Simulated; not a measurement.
# Ga2Al2, a composed functional: a self-consistent calculation at fixed positions

Program: an electronic-structure code (development build), plane waves with its own PAW datasets. The cell is a known structure type with other elements put in, at an estimated volume. It was generated, and needn't be a real material.

## Input

Lengths are in Å, energies in eV and positions fractional. Keys for the starting density, mixing and convergence are left out.

```yaml
crystal:
  lattice:
    - [3.362139, 0.0, 0.0]
    - [-1.68107, 2.911702, 0.0]
    - [0.0, 0.0, 5.477102]
  atoms:
    - { symbol: Ga, position: [0.6667, 0.3333, 0.0] }
    - { symbol: Ga, position: [0.3334, 0.6667, 0.5] }
    - { symbol: Al, position: [0.6667, 0.3333, 0.377] }
    - { symbol: Al, position: [0.3334, 0.6667, 0.877] }
kpoints:
  mp_grid: { grid: [6, 6, 4], shift: [0.0, 0.0, 0.5] }
magnetization:
  spin_polarized: false
scf:
  occupations: { method: fermi_dirac }
  lower_state_search: "off"
hamiltonian:
  pseudopotentials: { kind: paw }
  xc:
    exchange: { pbe: { weight: 1.0, kappa: 1.083, mu: 0.1946 } }
    correlation: pbesol
basis:
  ecutwfc: 420
```

## Result

- Free energy: -8622.4178 eV per cell, -2155.6045 eV per atom (its zero depends on the PAW datasets)
- Energy extrapolated to zero smearing: -8622.3794 eV per cell
- Valence electrons: 32
- k-points at the start of the run: 26
- Spin: not polarised

Electrons near each atom are the smooth valence density's integral over a sphere (radii in Å: Ga 1.40, Al 1.40). The spheres may overlap, only waves up to 11 Å⁻¹ are summed, and the values aren't ionic charges.

| Atom | Electrons |
|---|---|
| Ga 1 | 13.09 |
| Ga 2 | 13.09 |
| Al 3 | 3.49 |
| Al 4 | 3.49 |

Long-wave Fourier components of the smooth valence density, as its integral over the cell times exp(-iG·r), in electrons:

| h k l | d, Å | Re | Im |
|---|---|---|---|
| 0 1 0 | 2.912 | -9.44 | 0.00 |
| 1 0 0 | 2.912 | -9.45 | 0.00 |
| 1 -1 0 | 2.912 | -9.45 | 0.00 |
| 0 0 2 | 2.739 | 17.3 | 0.68 |
| 0 1 1 | 2.571 | -0.27 | -14.1 |
| 0 1 -1 | 2.571 | 0.27 | -14.1 |
| 1 0 1 | 2.571 | 0.27 | 14.1 |
| 1 0 -1 | 2.571 | -0.26 | 14.1 |
| 1 -1 1 | 2.571 | -0.27 | -14.1 |
| 1 -1 -1 | 2.571 | 0.26 | -14.1 |
| 0 1 2 | 1.995 | -6.82 | 0.11 |
| 0 1 -2 | 1.995 | -6.82 | -0.11 |
| 1 0 2 | 1.995 | -6.83 | 0.11 |
| 1 0 -2 | 1.995 | -6.83 | -0.11 |

This state isn't known to be the ground state.
